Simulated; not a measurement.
# S4Sn4, PBE: a self-consistent calculation at fixed positions

Program: an electronic-structure code (development build), plane waves with its own PAW datasets. The cell matches entry 1527226 of the Crystallography Open Database, at 1.007 times its volume per atom.

## Input

Lengths are in Å, energies in eV and positions fractional. Keys for the starting density, mixing and convergence are left out.

```yaml
crystal:
  lattice:
    - [4.21959998, 0.0, 0.0]
    - [0.0, 11.42599521, 0.0]
    - [0.0, 0.0, 4.10032863]
  atoms:
    - { symbol: S, position: [0.481, 0.8499, 0.25], spin: 0.125 }
    - { symbol: S, position: [0.519, 0.1501, 0.75], spin: 0.125 }
    - { symbol: S, position: [0.981, 0.6501, 0.75], spin: 0.125 }
    - { symbol: S, position: [0.019, 0.3499, 0.25], spin: 0.125 }
    - { symbol: Sn, position: [0.0765, 0.1232, 0.25], spin: 0.125 }
    - { symbol: Sn, position: [0.9235, 0.8768, 0.75], spin: 0.125 }
    - { symbol: Sn, position: [0.5765, 0.3768, 0.75], spin: 0.125 }
    - { symbol: Sn, position: [0.4235, 0.6232, 0.25], spin: 0.125 }
kpoints:
  mp_grid: { grid: [4, 2, 5], shift: [0.5, 0.0, 0.5] }
magnetization:
  spin_polarized: true
scf:
  occupations: { method: fermi_dirac, width: 0.0391 }
hamiltonian:
  pseudopotentials: { kind: paw }
  xc: pbe
basis:
  ecutwfc: 420
total_charge: 1.0
```

## Result

- Free energy: -27716.0962 eV per cell, -3464.5120 eV per atom (its zero depends on the PAW datasets)
- Energy extrapolated to zero smearing: -27716.0724 eV per cell
- Valence electrons: 79
- k-points at the start of the run: 12
- Spin: collinear, with every site's spin moment under 0.01 μB

Electrons near each atom are the smooth valence density's integral over a sphere (radii in Å: S 1.32, Sn 1.40). The spheres may overlap, only waves up to 11 Å⁻¹ are summed, and the values aren't ionic charges.

| Atom | Electrons |
|---|---|
| S 1 | 5.19 |
| S 2 | 5.19 |
| S 3 | 5.19 |
| S 4 | 5.19 |
| Sn 5 | 11.97 |
| Sn 6 | 11.97 |
| Sn 7 | 11.97 |
| Sn 8 | 11.97 |

Long-wave Fourier components of the smooth valence density, as its integral over the cell times exp(-iG·r), in electrons:

| h k l | d, Å | Re | Im |
|---|---|---|---|
| 0 2 0 | 5.713 | -4.83 | 0.00 |
| 1 1 0 | 3.958 | 16.2 | 0.00 |
| 1 -1 0 | 3.958 | 16.2 | 0.00 |
| 1 2 0 | 3.394 | -15.0 | 0.00 |
| 1 -2 0 | 3.394 | 15.0 | 0.00 |
| 0 2 1 | 3.331 | -23.4 | 0.00 |
| 0 2 -1 | 3.331 | 23.4 | 0.00 |
| 1 0 1 | 2.941 | -15.8 | 0.00 |
| 1 0 -1 | 2.941 | 15.8 | 0.00 |
| 0 4 0 | 2.857 | -38.5 | 0.00 |
| 1 1 1 | 2.848 | -26.9 | 0.00 |
| 1 1 -1 | 2.848 | 26.9 | 0.00 |
| 1 -1 1 | 2.848 | 26.9 | 0.00 |
| 1 -1 -1 | 2.848 | -26.9 | 0.00 |

This state isn't known to be the ground state.
